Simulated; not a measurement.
# Lu2Ge2Br2S7Se, LDA: a self-consistent calculation at fixed positions

Program: an electronic-structure code (development build), plane waves with its own PAW datasets. The cell is a crystal's, with a point defect. It was generated, and needn't be a real material.

## Input

Lengths are in Å, energies in eV and positions fractional. Keys for the starting density, mixing and convergence are left out.

```yaml
crystal:
  lattice:
    - [-10.153107, -0.019285, -0.10684]
    - [0.023906, -5.075615, 3.20052]
    - [0.043022, 5.092166, 3.226708]
  atoms:
    - { symbol: Lu, position: [0.999815, 0.993489, 0.006153] }
    - { symbol: Lu, position: [0.500135, 0.992832, 0.02524] }
    - { symbol: Ge, position: [0.75117, 0.730984, 0.299097] }
    - { symbol: Ge, position: [0.248359, 0.284415, 0.74156] }
    - { symbol: Br, position: [0.755187, 0.386967, 0.73754] }
    - { symbol: Br, position: [0.25253, 0.710307, 0.38766] }
    - { symbol: S, position: [0.914461, 0.534053, 0.075236] }
    - { symbol: S, position: [0.078704, 0.06578, 0.521901] }
    - { symbol: S, position: [0.574114, 0.524093, 0.07898] }
    - { symbol: S, position: [0.425519, 0.092063, 0.521393] }
    - { symbol: S, position: [0.738767, 0.109299, 0.286335] }
    - { symbol: S, position: [0.253064, 0.273292, 0.095585] }
    - { symbol: Se, position: [0.751272, 0.804519, 0.689102] }
    - { symbol: S, position: [0.25068, 0.697335, 0.81909] }
kpoints:
  mp_grid: { grid: [2, 4, 4], shift: [0.0, 0.0, 0.0] }
magnetization:
  spin_polarized: false
scf:
  occupations: { method: fermi_dirac }
  lower_state_search: "off"
hamiltonian:
  pseudopotentials: { kind: paw }
  xc: lda
total_charge: 1
basis:
  ecutwfc: 420
```

## Result

- Free energy: -54286.5782 eV per cell, -3877.6127 eV per atom (its zero depends on the PAW datasets)
- Energy extrapolated to zero smearing: -54286.4931 eV per cell
- Valence electrons: 149
- k-points at the start of the run: 20
- Spin: not polarised

Electrons near each atom are the smooth valence density's integral over a sphere (radii in Å: Lu 1.40, Ge 1.40, Br 1.40, S 1.32, Se 1.40). The spheres may overlap, only waves up to 11 Å⁻¹ are summed, and the values aren't ionic charges.

| Atom | Electrons |
|---|---|
| Lu 1 | 22.52 |
| Lu 2 | 22.56 |
| Ge 3 | 13.48 |
| Ge 4 | 13.37 |
| Br 5 | 6.06 |
| Br 6 | 5.99 |
| S 7 | 5.30 |
| S 8 | 5.24 |
| S 9 | 5.23 |
| S 10 | 5.19 |
| S 11 | 5.26 |
| S 12 | 5.32 |
| Se 13 | 15.11 |
| S 14 | 5.19 |

Long-wave Fourier components of the smooth valence density, as its integral over the cell times exp(-iG·r), in electrons:

| h k l | d, Å | Re | Im |
|---|---|---|---|
| 1 0 0 | 10.151 | -0.39 | 10.0 |
| 0 0 1 | 5.445 | 32.5 | 5.09 |
| 0 1 0 | 5.420 | 38.8 | 11.1 |
| 0 1 -1 | 5.084 | 14.8 | -1.73 |
| 2 0 0 | 5.076 | -8.67 | 0.40 |
| 1 0 -1 | 4.838 | -10.3 | -6.75 |
| 1 -1 0 | 4.812 | 28.0 | 0.19 |
| 1 0 1 | 4.759 | 10.5 | 0.05 |
| 1 1 0 | 4.750 | -27.7 | 1.89 |
| 1 1 -1 | 4.552 | 6.65 | 3.85 |
| 1 -1 1 | 4.539 | -6.81 | 9.54 |
| 2 0 -1 | 3.750 | 45.4 | 16.3 |
| 2 -1 0 | 3.734 | 40.5 | 9.25 |
| 2 0 1 | 3.677 | 44.3 | -15.6 |

This state isn't known to be the ground state.
